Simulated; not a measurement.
# Sn16Nb8Ge, r2SCAN: a self-consistent calculation at fixed positions

Program: an electronic-structure code (development build), plane waves with its own PAW datasets. The cell is a crystal's, with a point defect. It was generated, and needn't be a real material.

## Input

Lengths are in Å, energies in eV and positions fractional. Keys for the starting density, mixing and convergence are left out.

```yaml
crystal:
  lattice:
    - [-5.095515, 8.72391, -0.0143]
    - [0.010217, -2.918188, 9.850624]
    - [5.095343, 2.907869, 0.002241]
  atoms:
    - { symbol: Sn, position: [0.417221, 0.001692, 0.763369] }
    - { symbol: Sn, position: [0.913153, 0.003367, 0.249013] }
    - { symbol: Sn, position: [0.081443, 0.997294, 0.742387] }
    - { symbol: Sn, position: [0.59185, 0.995639, 0.25005] }
    - { symbol: Sn, position: [0.20567, 0.491791, 0.383465] }
    - { symbol: Sn, position: [0.709184, 0.498471, 0.87197] }
    - { symbol: Sn, position: [0.041127, 0.501422, 0.867982] }
    - { symbol: Sn, position: [0.538983, 0.494347, 0.363336] }
    - { symbol: Nb, position: [0.068273, 0.264512, 0.056046] }
    - { symbol: Nb, position: [0.565677, 0.257614, 0.587562] }
    - { symbol: Nb, position: [0.443809, 0.74889, 0.434247] }
    - { symbol: Nb, position: [0.936533, 0.753865, 0.947584] }
    - { symbol: Nb, position: [0.057031, 0.243484, 0.56152] }
    - { symbol: Nb, position: [0.566769, 0.246133, 0.060781] }
    - { symbol: Nb, position: [0.185171, 0.751189, 0.669756] }
    - { symbol: Nb, position: [0.679483, 0.747943, 0.195101] }
    - { symbol: Sn, position: [0.209851, 0.838708, 0.218976] }
    - { symbol: Sn, position: [0.716375, 0.839052, 0.706683] }
    - { symbol: Sn, position: [0.289604, 0.169897, 0.287979] }
    - { symbol: Sn, position: [0.7923, 0.157289, 0.792561] }
    - { symbol: Sn, position: [0.406324, 0.666329, 0.942675] }
    - { symbol: Sn, position: [0.909058, 0.658283, 0.423594] }
    - { symbol: Sn, position: [0.329683, 0.340426, 0.850236] }
    - { symbol: Sn, position: [0.830088, 0.331612, 0.330658] }
    - { symbol: Ge, position: [0.763592, 0.497802, 0.522931] }
kpoints:
  mp_grid: { grid: [2, 2, 3], shift: [0.5, 0.0, 0.0] }
magnetization:
  spin_polarized: false
scf:
  occupations: { method: fermi_dirac }
  lower_state_search: "off"
hamiltonian:
  pseudopotentials: { kind: paw }
  xc: r2scan
basis:
  ecutwfc: 500
```

## Result

- Free energy: -137424.4222 eV per cell, -5496.9769 eV per atom (its zero depends on the PAW datasets)
- Energy extrapolated to zero smearing: -137424.2273 eV per cell
- Valence electrons: 342
- k-points at the start of the run: 6
- Spin: not polarised

Electrons near each atom are the smooth valence density's integral over a sphere (radii in Å: Sn 1.40, Nb 1.40, Ge 1.40). The spheres may overlap, only waves up to 11 Å⁻¹ are summed, and the values aren't ionic charges.

| Atom | Electrons |
|---|---|
| Sn 1 | 12.21 |
| Sn 2 | 12.23 |
| Sn 3 | 12.22 |
| Sn 4 | 12.23 |
| Sn 5 | 12.24 |
| Sn 6 | 12.66 |
| Sn 7 | 12.25 |
| Sn 8 | 12.43 |
| Nb 9 | 11.27 |
| Nb 10 | 11.27 |
| Nb 11 | 11.25 |
| Nb 12 | 11.20 |
| Nb 13 | 11.25 |
| Nb 14 | 11.26 |
| Nb 15 | 11.21 |
| Nb 16 | 11.28 |
| Sn 17 | 12.21 |
| Sn 18 | 12.23 |
| Sn 19 | 12.19 |
| Sn 20 | 12.23 |
| Sn 21 | 12.22 |
| Sn 22 | 12.69 |
| Sn 23 | 12.22 |
| Sn 24 | 12.59 |
| Ge 25 | 14.51 |

Long-wave Fourier components of the smooth valence density, as its integral over the cell times exp(-iG·r), in electrons:

| h k l | d, Å | Re | Im |
|---|---|---|---|
| 0 1 0 | 9.848 | -13.9 | -1.43 |
| 1 0 0 | 9.779 | 2.15 | 14.9 |
| 1 -1 0 | 8.018 | -0.54 | -10.0 |
| 1 1 0 | 6.204 | -0.56 | -10.8 |
| 0 0 1 | 5.803 | -11.1 | 0.18 |
| 0 1 -1 | 5.355 | 9.14 | -1.91 |
| 1 0 -1 | 5.095 | -2.13 | -16.8 |
| 0 2 0 | 4.924 | -19.4 | 4.42 |
| 1 -2 0 | 4.922 | 0.26 | 13.7 |
| 2 -1 0 | 4.896 | 23.7 | 8.67 |
| 1 -1 1 | 4.894 | 17.0 | -0.82 |
| 1 0 1 | 4.892 | 3.76 | 1.82 |
| 2 0 0 | 4.890 | -3.74 | -10.3 |
| 0 1 1 | 4.707 | 13.5 | -2.46 |

This state isn't known to be the ground state.
